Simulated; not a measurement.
# Bi4Au2, a composed functional: a self-consistent calculation at fixed positions

Program: an electronic-structure code (development build), plane waves with its own PAW datasets. The cell is a known structure type with other elements put in, at an estimated volume, with no exact symmetry. It was generated, and needn't be a real material.

## Input

Lengths are in Å, energies in eV and positions fractional. Keys for the starting density, mixing and convergence are left out.

```yaml
crystal:
  lattice:
    - [-0.05635049, 4.3042381, -0.02459262]
    - [6.70087162, -2.23657818, 0.11171443]
    - [1.20618912, 0.01563455, -5.5741573]
  atoms:
    - { symbol: Bi, position: [0.146089, 0.362208, 0.776588] }
    - { symbol: Bi, position: [0.735499, 0.675754, 0.285508] }
    - { symbol: Bi, position: [0.574898, 0.099862, 0.288776] }
    - { symbol: Bi, position: [0.444513, 0.896054, 0.835304] }
    - { symbol: Au, position: [0.245885, 0.428009, 0.221929] }
    - { symbol: Au, position: [0.837716, 0.555574, 0.802001] }
kpoints:
  mp_grid: { grid: [5, 3, 3], shift: [0.0, 0.0, 0.0] }
magnetization:
  spin_polarized: false
scf:
  occupations: { method: fermi_dirac }
  lower_state_search: "off"
hamiltonian:
  pseudopotentials: { kind: paw }
  xc: { exchange: rpbe, correlation: pbe }
basis:
  ecutwfc: 420
```

## Result

- Free energy: -75971.1154 eV per cell, -12661.8526 eV per atom (its zero depends on the PAW datasets)
- Energy extrapolated to zero smearing: -75971.0654 eV per cell
- Valence electrons: 98
- k-points at the start of the run: 23
- Spin: not polarised

Electrons near each atom are the smooth valence density's integral over a sphere (radii in Å: Bi 1.40, Au 1.40). The spheres may overlap, only waves up to 11 Å⁻¹ are summed, and the values aren't ionic charges.

| Atom | Electrons |
|---|---|
| Bi 1 | 13.25 |
| Bi 2 | 13.04 |
| Bi 3 | 12.79 |
| Bi 4 | 12.79 |
| Au 5 | 18.15 |
| Au 6 | 18.25 |

Long-wave Fourier components of the smooth valence density, as its integral over the cell times exp(-iG·r), in electrons:

| h k l | d, Å | Re | Im |
|---|---|---|---|
| 0 1 0 | 6.541 | -24.8 | 0.33 |
| 0 0 1 | 5.591 | 10.7 | -1.83 |
| 0 1 1 | 4.736 | -10.5 | -1.53 |
| 1 -1 0 | 4.121 | -5.17 | 6.77 |
| 1 0 0 | 4.055 | -5.49 | 1.04 |
| 0 1 -1 | 3.888 | 0.89 | 4.79 |
| 1 -1 -1 | 3.402 | -11.8 | 14.6 |
| 1 0 1 | 3.400 | -0.10 | 8.35 |
| 0 2 0 | 3.271 | 15.8 | 3.53 |
| 1 -1 1 | 3.239 | 4.54 | -10.5 |
| 1 0 -1 | 3.176 | 2.11 | -16.2 |
| 1 -2 0 | 3.106 | -34.7 | -4.05 |
| 0 2 1 | 3.102 | -6.37 | 12.1 |
| 1 1 0 | 3.022 | -37.2 | -0.19 |

This state isn't known to be the ground state.
